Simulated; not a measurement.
# TaCuN2Ir, PBE0: a self-consistent calculation at fixed positions

Program: an electronic-structure code (development build), plane waves with its own PAW datasets. The cell is a crystal's, with a point defect. It was generated, and needn't be a real material.

## Input

Lengths are in Å, energies in eV and positions fractional. Keys for the starting density, mixing and convergence are left out.

```yaml
crystal:
  lattice:
    - [3.453327, 2.3e-05, -0.001897]
    - [-1.726643, 2.995597, -0.000979]
    - [-0.003529, -2.001194, 6.401563]
  atoms:
    - { symbol: Ta, position: [0.524541, 0.01034, 0.504269] }
    - { symbol: Cu, position: [0.006176, 0.998961, 0.999386], spin: 1.0 }
    - { symbol: "N", position: [0.112826, 0.230408, 0.349617] }
    - { symbol: "N", position: [0.884218, 0.782796, 0.637492] }
    - { symbol: Ir, position: [0.760111, 0.41258, 0.187515], spin: -1.0 }
kpoints:
  mp_grid: { grid: [6, 6, 3], shift: [0, 0, 0] }
magnetization:
  spin_polarized: true
scf:
  occupations: { method: fermi_dirac }
hamiltonian:
  pseudopotentials: { kind: paw }
  xc: pbe0
basis:
  ecutwfc: 420
```

## Result

- Free energy: -29253.9706 eV per cell, -5850.7941 eV per atom (its zero depends on the PAW datasets)
- Energy extrapolated to zero smearing: -29253.9691 eV per cell
- Valence electrons: 59
- k-points at the start of the run: 56
- Spin: collinear
- Total spin moment of the cell: about -1.0 μB

Electrons near each atom are the smooth valence density's integral over a sphere (radii in Å: Ta 1.40, Cu 1.40, N 1.02, Ir 1.40). The spheres may overlap, only waves up to 11 Å⁻¹ are summed, and the values aren't ionic charges. The spin moments are the program's own, from other spheres that don't overlap.

| Atom | Electrons | Spin moment, μB |
|---|---|---|
| Ta 1 | 11.24 | 0.01 |
| Cu 2 | 19.06 | -0.07 |
| N 3 | 5.01 | -0.18 |
| N 4 | 4.92 | -0.01 |
| Ir 5 | 16.35 | -0.60 |

Long-wave Fourier components of the smooth valence density, as its integral over the cell times exp(-iG·r), in electrons:

| h k l | d, Å | Re | Im |
|---|---|---|---|
| 0 0 1 | 6.400 | 7.01 | -13.6 |
| 0 0 2 | 3.200 | 12.9 | -7.92 |
| 0 1 -1 | 2.960 | 14.3 | -9.85 |
| 1 -1 0 | 2.956 | 7.74 | -7.86 |
| 1 0 0 | 2.955 | 14.0 | 10.3 |
| 0 1 0 | 2.859 | 13.3 | -5.19 |
| 1 0 -1 | 2.858 | 12.0 | 2.66 |
| 1 -1 1 | 2.856 | 11.0 | 1.04 |
| 0 1 -2 | 2.543 | 20.8 | -1.31 |
| 1 -1 -1 | 2.539 | 17.3 | -8.10 |
| 1 0 1 | 2.537 | 20.5 | 0.99 |
| 1 0 -2 | 2.362 | -1.66 | -4.64 |
| 0 1 1 | 2.361 | -2.46 | 4.83 |
| 1 -1 2 | 2.360 | 2.88 | 7.00 |

This state isn't known to be the ground state.
